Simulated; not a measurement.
# Ca2Ni2N2, PBE: a self-consistent calculation at fixed positions

Program: an electronic-structure code (development build), plane waves with its own PAW datasets. The cell is strained, with displaced atoms. It was generated, and needn't be a real material.

## Input

Lengths are in Å, energies in eV and positions fractional. Keys for the starting density, mixing and convergence are left out.

```yaml
crystal:
  lattice:
    - [3.5727, -0.003473, 0.046293]
    - [-0.003473, 3.614521, 0.072992]
    - [0.090619, 0.142881, 6.920204]
  atoms:
    - { symbol: Ca, position: [0.975576, 0.006513, 0.263296] }
    - { symbol: Ca, position: [0.007866, 0.0023, 0.77143] }
    - { symbol: Ni, position: [0.485022, 0.526375, 0.007411] }
    - { symbol: Ni, position: [0.504178, 0.505492, 0.506042] }
    - { symbol: "N", position: [0.006072, 0.531327, 0.008316] }
    - { symbol: "N", position: [0.465977, 0.992987, 0.497973] }
kpoints:
  mp_grid: { grid: [5, 5, 3], shift: [0.5, 0.5, 0.5] }
magnetization:
  spin_polarized: false
scf:
  occupations: { method: fermi_dirac }
  lower_state_search: "off"
hamiltonian:
  pseudopotentials: { kind: paw }
  xc: pbe
basis:
  ecutwfc: 420
```

## Result

- Free energy: -16084.8728 eV per cell, -2680.8121 eV per atom (its zero depends on the PAW datasets)
- Energy extrapolated to zero smearing: -16084.8170 eV per cell
- Valence electrons: 66
- k-points at the start of the run: 38
- Spin: not polarised

Electrons near each atom are the smooth valence density's integral over a sphere (radii in Å: Ca 1.40, Ni 1.38, N 1.02). The spheres may overlap, only waves up to 11 Å⁻¹ are summed, and the values aren't ionic charges.

| Atom | Electrons |
|---|---|
| Ca 1 | 8.65 |
| Ca 2 | 8.63 |
| Ni 3 | 18.39 |
| Ni 4 | 18.23 |
| N 5 | 5.00 |
| N 6 | 4.94 |

Long-wave Fourier components of the smooth valence density, as its integral over the cell times exp(-iG·r), in electrons:

| h k l | d, Å | Re | Im |
|---|---|---|---|
| 0 0 1 | 6.914 | 0.42 | -0.50 |
| 0 1 0 | 3.612 | -16.1 | 3.52 |
| 1 0 0 | 3.572 | -16.3 | -1.29 |
| 0 0 2 | 3.457 | 24.1 | 0.00 |
| 0 1 1 | 3.257 | -6.75 | 2.60 |
| 1 0 1 | 3.208 | 8.60 | -1.19 |
| 0 1 -1 | 3.149 | -6.52 | 2.17 |
| 1 0 -1 | 3.140 | 6.27 | -1.19 |
| 0 1 2 | 2.550 | -33.6 | 7.98 |
| 1 -1 0 | 2.543 | 28.3 | 3.11 |
| 1 1 0 | 2.536 | 28.8 | -1.49 |
| 1 0 2 | 2.517 | -33.8 | 1.70 |
| 1 0 -2 | 2.452 | -32.9 | -5.67 |
| 0 1 -2 | 2.448 | -33.2 | -1.05 |

This state isn't known to be the ground state.
